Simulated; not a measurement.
# Mg2Li2P2, a composed functional: a self-consistent calculation at fixed positions

Program: an electronic-structure code (development build), plane waves with its own PAW datasets. The cell is a known structure type with other elements put in, at an estimated volume. It was generated, and needn't be a real material.

## Input

Lengths are in Å, energies in eV and positions fractional. Keys for the starting density, mixing and convergence are left out.

```yaml
crystal:
  lattice:
    - [3.850086, 0.0, 0.0]
    - [0.0, 3.850086, 0.0]
    - [0.0, 0.0, 6.282598]
  atoms:
    - { symbol: Mg, position: [0.0, 0.0, 0.0] }
    - { symbol: Mg, position: [0.5, 0.5, 0.0] }
    - { symbol: Li, position: [0.5, 0.0, 0.76] }
    - { symbol: Li, position: [0.0, 0.5, 0.24] }
    - { symbol: P, position: [0.5, 0.0, 0.24] }
    - { symbol: P, position: [0.0, 0.5, 0.76] }
kpoints:
  mp_grid: { grid: [3, 3, 2], shift: [0, 0, 0] }
magnetization:
  spin_polarized: false
scf:
  occupations: { method: fermi_dirac }
hamiltonian:
  pseudopotentials: { kind: paw }
  xc:
    exchange: pbe
    correlation: pbe
    exx: { coeff: 0.319, omega: 0.27 }
basis:
  ecutwfc: 420
```

## Result

The hybrid ran on the mesh above. Its free energy and density were then corrected to a 5×5×3 mesh, by adding the change that a PBE run showed between the two meshes.

- Free energy: -5771.7392 eV per cell, -961.9565 eV per atom (its zero depends on the PAW datasets)
- Valence electrons: 36
- k-points at the start of the run: 6
- Spin: not polarised

Electrons near each atom are the smooth valence density's integral over a sphere (radii in Å: Mg 1.40, Li 1.40, P 1.39). The spheres may overlap, only waves up to 11 Å⁻¹ are summed, and the values aren't ionic charges.

| Atom | Electrons |
|---|---|
| Mg 1 | 9.69 |
| Mg 2 | 9.69 |
| Li 3 | 2.88 |
| Li 4 | 2.88 |
| P 5 | 4.69 |
| P 6 | 4.69 |

Long-wave Fourier components of the smooth valence density, as the integral over the cell of the density times exp(-iG·r), in electrons:

| h k l | d, Å | Re | Im |
|---|---|---|---|
| 0 0 1 | 6.283 | 18.8 | 0.00 |
| 0 1 1 | 3.283 | 0.00 | -0.64 |
| 0 1 -1 | 3.283 | 0.00 | 0.64 |
| 1 0 1 | 3.283 | 0.00 | 0.64 |
| 1 0 -1 | 3.283 | 0.00 | -0.64 |
| 0 0 2 | 3.141 | 6.81 | 0.00 |
| 1 1 0 | 2.722 | 7.34 | 0.00 |
| 1 -1 0 | 2.722 | 7.34 | 0.00 |
| 1 1 1 | 2.498 | 12.5 | 0.00 |
| 1 1 -1 | 2.498 | 12.5 | 0.00 |
| 1 -1 1 | 2.498 | 12.5 | 0.00 |
| 1 -1 -1 | 2.498 | 12.5 | 0.00 |
| 0 0 3 | 2.094 | 10.9 | 0.00 |
| 1 1 2 | 2.057 | 15.4 | 0.00 |

This state isn't known to be the ground state.
